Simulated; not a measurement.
# KYbSe2, r2SCAN: a self-consistent calculation at fixed positions

Program: an electronic-structure code (development build), plane waves with its own PAW datasets. The cell is a slab in vacuum. It was generated, and needn't be a real material.

## Input

Lengths are in Å, energies in eV and positions fractional. Keys for the starting density, mixing and convergence are left out.

```yaml
crystal:
  lattice:
    - [4.08244, 0.0, 0.0]
    - [-2.036093, -7.664873, 0.0]
    - [0.0, 0.0, 19.7209581]
  atoms:
    - { symbol: K, position: [0.395979, 0.942117, 0.56898646] }
    - { symbol: Yb, position: [0.682435, 0.476368, 0.47838891] }
    - { symbol: Se, position: [0.302337, 0.700083, 0.43101354] }
    - { symbol: Se, position: [0.073698, 0.251851, 0.53019434] }
kpoints:
  mp_grid: { grid: [5, 3, 1], shift: [0.5, 0.5, 0.0] }
magnetization:
  spin_polarized: false
scf:
  occupations: { method: fermi_dirac }
  lower_state_search: standard
hamiltonian:
  pseudopotentials: { kind: paw }
  xc: r2scan
efield:
  axis: 3
  dipole_correction: true
basis:
  ecutwfc: 500
```

## Result

- Free energy: -26308.9578 eV per cell, -6577.2394 eV per atom (its zero depends on the PAW datasets)
- Energy extrapolated to zero smearing: -26308.8501 eV per cell
- Valence electrons: 65
- k-points at the start of the run: 8
- Spin: not polarised

Electrons near each atom are the smooth valence density's integral over a sphere (radii in Å: K 1.40, Yb 1.40, Se 1.40). The spheres may overlap, only waves up to 11 Å⁻¹ are summed, and the values aren't ionic charges.

| Atom | Electrons |
|---|---|
| K 1 | 7.83 |
| Yb 2 | 21.89 |
| Se 3 | 14.95 |
| Se 4 | 15.02 |

Long-wave Fourier components of the smooth valence density, as the integral over the cell of the density times exp(-iG·r), in electrons:

| h k l | d, Å | Re | Im |
|---|---|---|---|
| 0 0 1 | 19.721 | -61.5 | -3.29 |
| 0 0 2 | 9.861 | 51.8 | 5.91 |
| 0 1 0 | 7.665 | -19.3 | -1.34 |
| 0 1 1 | 7.144 | 26.6 | 10.3 |
| 0 1 -1 | 7.144 | 11.7 | -5.18 |
| 0 0 3 | 6.574 | -38.4 | -7.41 |
| 0 1 2 | 6.052 | -32.1 | -20.0 |
| 0 1 -2 | 6.052 | -5.33 | 8.24 |
| 0 1 3 | 4.990 | 34.8 | 28.3 |
| 0 1 -3 | 4.990 | 1.05 | -7.95 |
| 0 0 4 | 4.930 | 24.2 | 7.67 |
| 0 1 4 | 4.146 | -34.2 | -33.6 |
| 0 1 -4 | 4.146 | 0.93 | 5.38 |
| 1 0 0 | 3.946 | -5.15 | -4.69 |

This state isn't known to be the ground state.
